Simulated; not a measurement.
# Be2K2F8Pb, PBE: a self-consistent calculation at fixed positions

Program: an electronic-structure code (development build), plane waves with its own PAW datasets. The cell is a known structure type with other elements put in, at an estimated volume, with no exact symmetry. It was generated, and needn't be a real material.

## Input

Lengths are in Å, energies in eV and positions fractional. Keys for the starting density, mixing and convergence are left out.

```yaml
crystal:
  lattice:
    - [5.57728784, -0.00414531, -0.01331087]
    - [-2.79223402, 4.79830573, 0.00864993]
    - [-2.80651524, 1.60369863, 6.86666771]
  atoms:
    - { symbol: Be, position: [0.401442, 0.581099, 0.21937] }
    - { symbol: Be, position: [0.596422, 0.390067, 0.779962] }
    - { symbol: K, position: [0.210198, 0.802022, 0.607573] }
    - { symbol: K, position: [0.803262, 0.218462, 0.372097] }
    - { symbol: F, position: [0.334021, 0.666778, 0.994943] }
    - { symbol: F, position: [0.678447, 0.327451, 0.024579] }
    - { symbol: Pb, position: [0.005164, 4.3e-05, 0.010885] }
    - { symbol: F, position: [0.255275, 0.726961, 0.29086] }
    - { symbol: F, position: [0.297258, 0.250262, 0.294378] }
    - { symbol: F, position: [0.732922, 0.733514, 0.281544] }
    - { symbol: F, position: [0.750112, 0.302745, 0.704393] }
    - { symbol: F, position: [0.25659, 0.271358, 0.694047] }
    - { symbol: F, position: [0.719001, 0.726572, 0.713442] }
kpoints:
  mp_grid: { grid: [4, 4, 3], shift: [0.0, 0.0, 0.5] }
magnetization:
  spin_polarized: false
scf:
  occupations: { method: fermi_dirac, width: 0.0214 }
hamiltonian:
  pseudopotentials: { kind: paw }
  xc: pbe
basis:
  ecutwfc: 420
```

## Result

- Free energy: -21650.2950 eV per cell, -1665.4073 eV per atom (its zero depends on the PAW datasets)
- Energy extrapolated to zero smearing: -21650.2950 eV per cell
- Valence electrons: 92
- k-points at the start of the run: 26
- Spin: not polarised

Electrons near each atom are the smooth valence density's integral over a sphere (radii in Å: Be 1.31, K 1.40, F 0.96, Pb 1.40). The spheres may overlap, only waves up to 11 Å⁻¹ are summed, and the values aren't ionic charges.

| Atom | Electrons |
|---|---|
| Be 1 | 5.18 |
| Be 2 | 5.11 |
| K 3 | 7.84 |
| K 4 | 7.87 |
| F 5 | 6.75 |
| F 6 | 6.72 |
| Pb 7 | 11.64 |
| F 8 | 6.72 |
| F 9 | 6.76 |
| F 10 | 6.76 |
| F 11 | 6.77 |
| F 12 | 6.73 |
| F 13 | 6.75 |

Long-wave Fourier components of the smooth valence density, as its integral over the cell times exp(-iG·r), in electrons:

| h k l | d, Å | Re | Im |
|---|---|---|---|
| 0 0 1 | 6.859 | 3.71 | -2.56 |
| 1 -1 -1 | 4.702 | 2.41 | 0.48 |
| 1 0 0 | 4.688 | 2.11 | -0.10 |
| 0 1 0 | 4.670 | 0.29 | -0.24 |
| 1 0 -1 | 4.370 | 5.42 | 1.17 |
| 1 -1 0 | 4.361 | 5.23 | -2.07 |
| 0 1 1 | 4.348 | 5.45 | -1.11 |
| 1 -1 -2 | 3.527 | -1.96 | 2.62 |
| 1 0 1 | 3.510 | -2.26 | 1.81 |
| 0 1 -1 | 3.507 | -1.53 | 2.72 |
| 0 0 2 | 3.430 | -10.6 | -3.80 |
| 1 0 -2 | 3.135 | 9.75 | -2.15 |
| 0 1 2 | 3.125 | 9.93 | 0.16 |
| 1 -1 1 | 3.124 | 9.48 | 1.70 |

This state isn't known to be the ground state.
